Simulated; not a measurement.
# Rh3Th, r2SCAN +U: a self-consistent calculation at fixed positions

Program: an electronic-structure code (development build), plane waves with its own PAW datasets. The cell matches entry 1538275 of the Crystallography Open Database, at 1.045 times its volume per atom.

## Input

Lengths are in Å, energies in eV and positions fractional. Keys for the starting density, mixing and convergence are left out.

```yaml
crystal:
  lattice:
    - [4.234425, 0.0, 0.0]
    - [0.0, 4.234425, 0.0]
    - [0.0, 0.0, 4.234425]
  atoms:
    - { symbol: Rh, position: [0.0, 0.5, 0.5] }
    - { symbol: Rh, position: [0.5, 0.0, 0.5] }
    - { symbol: Rh, position: [0.5, 0.5, 0.0] }
    - { symbol: Th, position: [0.0, 0.0, 0.0] }
kpoints:
  mp_grid: { grid: [4, 4, 4], shift: [0.5, 0.5, 0.5] }
magnetization:
  spin_polarized: false
scf:
  occupations: { method: gaussian, width: 0.0234 }
  lower_state_search: "off"
hamiltonian:
  pseudopotentials: { kind: paw }
  xc: r2scan
  hubbard:
    projectors: all-electron-ortho-atomic
    sites: [{ species: Rh, l: d, u_eff: 3.89 }]
basis:
  ecutwfc: 500
```

## Result

- Free energy: -32485.0597 eV per cell, -8121.2649 eV per atom (its zero depends on the PAW datasets)
- Energy extrapolated to zero smearing: -32485.0567 eV per cell
- Valence electrons: 63
- k-points at the start of the run: 4
- Spin: not polarised

Electrons near each atom are the smooth valence density's integral over a sphere (radii in Å: Rh 1.40, Th 1.40). The spheres may overlap, only waves up to 11 Å⁻¹ are summed, and the values aren't ionic charges.

| Atom | Electrons |
|---|---|
| Rh 1 | 16.30 |
| Rh 2 | 16.30 |
| Rh 3 | 16.30 |
| Th 4 | 8.58 |

Eigenvalues of the Hubbard occupation matrices (for one spin):

- Rh 1 4d: 0.80 0.80 0.86 0.90 0.90
- Rh 2 4d: 0.80 0.80 0.86 0.90 0.90
- Rh 3 4d: 0.80 0.80 0.86 0.90 0.90

Long-wave Fourier components of the smooth valence density, as its integral over the cell times exp(-iG·r), in electrons:

| h k l | d, Å | Re | Im |
|---|---|---|---|
| 0 0 1 | 4.234 | -6.99 | 0.00 |
| 0 1 0 | 4.234 | -6.99 | 0.00 |
| 1 0 0 | 4.234 | -6.99 | 0.00 |
| 0 1 1 | 2.994 | -7.01 | 0.00 |
| 0 1 -1 | 2.994 | -7.01 | 0.00 |
| 1 0 1 | 2.994 | -7.01 | 0.00 |
| 1 0 -1 | 2.994 | -7.01 | 0.00 |
| 1 1 0 | 2.994 | -7.01 | 0.00 |
| 1 -1 0 | 2.994 | -7.01 | 0.00 |
| 1 1 1 | 2.445 | 28.7 | 0.00 |
| 1 1 -1 | 2.445 | 28.7 | 0.00 |
| 1 -1 1 | 2.445 | 28.7 | 0.00 |
| 1 -1 -1 | 2.445 | 28.7 | 0.00 |
| 0 0 2 | 2.117 | 23.3 | 0.00 |

This state isn't known to be the ground state.
